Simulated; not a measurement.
# Rb2Cu2Y2S6, a composed functional: a self-consistent calculation at fixed positions

Program: an electronic-structure code (development build), plane waves with its own PAW datasets. The cell is a known structure type with other elements put in, then strained and with its atoms displaced. It was generated, and needn't be a real material.

## Input

Lengths are in Å, energies in eV and positions fractional. Keys for the starting density, mixing and convergence are left out.

```yaml
crystal:
  lattice:
    - [4.12673, -0.084741, 0.014811]
    - [2.211623, -7.29347, -0.185734]
    - [-0.03826, -0.28518, -11.126793]
  atoms:
    - { symbol: Rb, position: [0.778892, 0.534313, 0.743957] }
    - { symbol: Rb, position: [0.249942, 0.485534, 0.237887] }
    - { symbol: Cu, position: [0.461872, 0.070681, 0.75988] }
    - { symbol: Cu, position: [0.509906, 0.935969, 0.237742] }
    - { symbol: "Y", position: [0.942916, 0.02983, 0.002695] }
    - { symbol: "Y", position: [0.015968, 0.997557, 0.505742] }
    - { symbol: S, position: [0.072383, 0.886158, 0.768956] }
    - { symbol: S, position: [0.947918, 0.121993, 0.254373] }
    - { symbol: S, position: [0.352739, 0.253552, 0.933536] }
    - { symbol: S, position: [0.56539, 0.767724, 0.445929] }
    - { symbol: S, position: [0.625905, 0.740331, 0.060862] }
    - { symbol: S, position: [0.407467, 0.239362, 0.558732] }
kpoints:
  mp_grid: { grid: [5, 3, 2], shift: [0.5, 0.5, 0.0] }
magnetization:
  spin_polarized: false
scf:
  occupations: { method: fermi_dirac }
  lower_state_search: "off"
hamiltonian:
  pseudopotentials: { kind: paw }
  xc:
    exchange: { pbe: { weight: 1.0, kappa: 1.11, mu: 0.1279 } }
    correlation: pbesol
basis:
  ecutwfc: 420
```

## Result

- Free energy: -32558.0573 eV per cell, -2713.1714 eV per atom (its zero depends on the PAW datasets)
- Energy extrapolated to zero smearing: -32557.8871 eV per cell
- Valence electrons: 114
- k-points at the start of the run: 16
- Spin: not polarised

Electrons near each atom are the smooth valence density's integral over a sphere (radii in Å: Rb 1.40, Cu 1.40, Y 1.40, S 1.32). The spheres may overlap, only waves up to 11 Å⁻¹ are summed, and the values aren't ionic charges.

| Atom | Electrons |
|---|---|
| Rb 1 | 7.45 |
| Rb 2 | 7.45 |
| Cu 3 | 18.38 |
| Cu 4 | 18.32 |
| Y 5 | 8.75 |
| Y 6 | 8.80 |
| S 7 | 5.26 |
| S 8 | 5.27 |
| S 9 | 5.32 |
| S 10 | 5.28 |
| S 11 | 5.17 |
| S 12 | 5.24 |

Long-wave Fourier components of the smooth valence density, as its integral over the cell times exp(-iG·r), in electrons:

| h k l | d, Å | Re | Im |
|---|---|---|---|
| 0 0 1 | 11.115 | 3.22 | 0.53 |
| 0 1 0 | 7.239 | 44.5 | -1.54 |
| 0 1 1 | 6.217 | 13.9 | -1.10 |
| 0 1 -1 | 5.926 | -12.0 | -1.41 |
| 0 0 2 | 5.558 | -26.5 | -1.53 |
| 0 1 2 | 4.524 | -7.28 | 0.50 |
| 0 1 -2 | 4.301 | -11.4 | -1.92 |
| 1 1 0 | 4.010 | -22.9 | -2.52 |
| 1 0 0 | 3.924 | -22.3 | -2.59 |
| 1 1 1 | 3.780 | -7.67 | -0.21 |
| 1 1 -1 | 3.765 | 1.81 | 4.37 |
| 1 0 -1 | 3.726 | -0.99 | 0.80 |
| 0 0 3 | 3.705 | -9.00 | 0.65 |
| 1 0 1 | 3.674 | -0.38 | 3.47 |

This state isn't known to be the ground state.
